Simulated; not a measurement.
# P6BiYCs2, r2SCAN with spin-orbit coupling: a self-consistent calculation at fixed positions

Program: an electronic-structure code (development build), plane waves with its own PAW datasets. The cell is a known structure type with other elements put in, at an estimated volume. It was generated, and needn't be a real material.

## Input

Lengths are in Å, energies in eV and positions fractional. Keys for the starting density, mixing and convergence are left out.

```yaml
crystal:
  lattice:
    - [0.0, 5.017441, 5.017441]
    - [5.017441, 0.0, 5.017441]
    - [5.017441, 5.017441, 0.0]
  atoms:
    - { symbol: P, position: [0.775, 0.225, 0.225] }
    - { symbol: P, position: [0.225, 0.775, 0.225] }
    - { symbol: P, position: [0.225, 0.775, 0.775] }
    - { symbol: P, position: [0.775, 0.225, 0.775] }
    - { symbol: P, position: [0.225, 0.225, 0.775] }
    - { symbol: P, position: [0.775, 0.775, 0.225] }
    - { symbol: Bi, position: [0.5, 0.5, 0.5] }
    - { symbol: "Y", position: [0.0, 0.0, 0.0] }
    - { symbol: Cs, position: [0.25, 0.25, 0.25] }
    - { symbol: Cs, position: [0.75, 0.75, 0.75] }
kpoints:
  mp_grid: { grid: [3, 3, 3], shift: [0.0, 0.0, 0.0] }
magnetization:
  noncollinear: true
  spin_orbit: true
scf:
  occupations: { method: fermi_dirac }
hamiltonian:
  pseudopotentials: { kind: paw_fr }
  xc: r2scan
basis:
  ecutwfc: 500
```

## Result

- Free energy: -32123.6261 eV per cell, -3212.3626 eV per atom (its zero depends on the PAW datasets)
- Energy extrapolated to zero smearing: -32123.5450 eV per cell
- Valence electrons: 74
- k-points at the start of the run: 4
- Spin: spinor wavefunctions, with every site's spin moment under 0.01 μB

Electrons near each atom are the smooth valence density's integral over a sphere (radii in Å: P 1.39, Bi 1.40, Y 1.40, Cs 1.40). The spheres may overlap, only waves up to 11 Å⁻¹ are summed, and the values aren't ionic charges.

| Atom | Electrons |
|---|---|
| P 1 | 4.42 |
| P 2 | 4.42 |
| P 3 | 4.42 |
| P 4 | 4.42 |
| P 5 | 4.42 |
| P 6 | 4.42 |
| Bi 7 | 12.85 |
| Y 8 | 10.44 |
| Cs 9 | 6.73 |
| Cs 10 | 6.73 |

Long-wave Fourier components of the smooth valence density, as its integral over the cell times exp(-iG·r), in electrons:

| h k l | d, Å | Re | Im |
|---|---|---|---|
| 0 0 1 | 5.794 | 0.26 | 0.00 |
| 0 1 0 | 5.794 | 0.26 | 0.00 |
| 1 0 0 | 5.794 | 0.26 | 0.00 |
| 1 1 1 | 5.794 | 0.26 | 0.00 |
| 0 1 1 | 5.017 | 15.3 | 0.00 |
| 1 0 1 | 5.017 | 15.3 | 0.00 |
| 1 1 0 | 5.017 | 15.3 | 0.00 |
| 0 1 -1 | 3.548 | 19.3 | 0.00 |
| 1 0 -1 | 3.548 | 19.3 | 0.00 |
| 1 1 2 | 3.548 | 19.3 | 0.00 |
| 1 2 1 | 3.548 | 19.3 | 0.00 |
| 1 -1 0 | 3.548 | 19.3 | 0.00 |
| 2 1 1 | 3.548 | 19.3 | 0.00 |
| 0 1 2 | 3.026 | -3.13 | 0.00 |

This state isn't known to be the ground state.
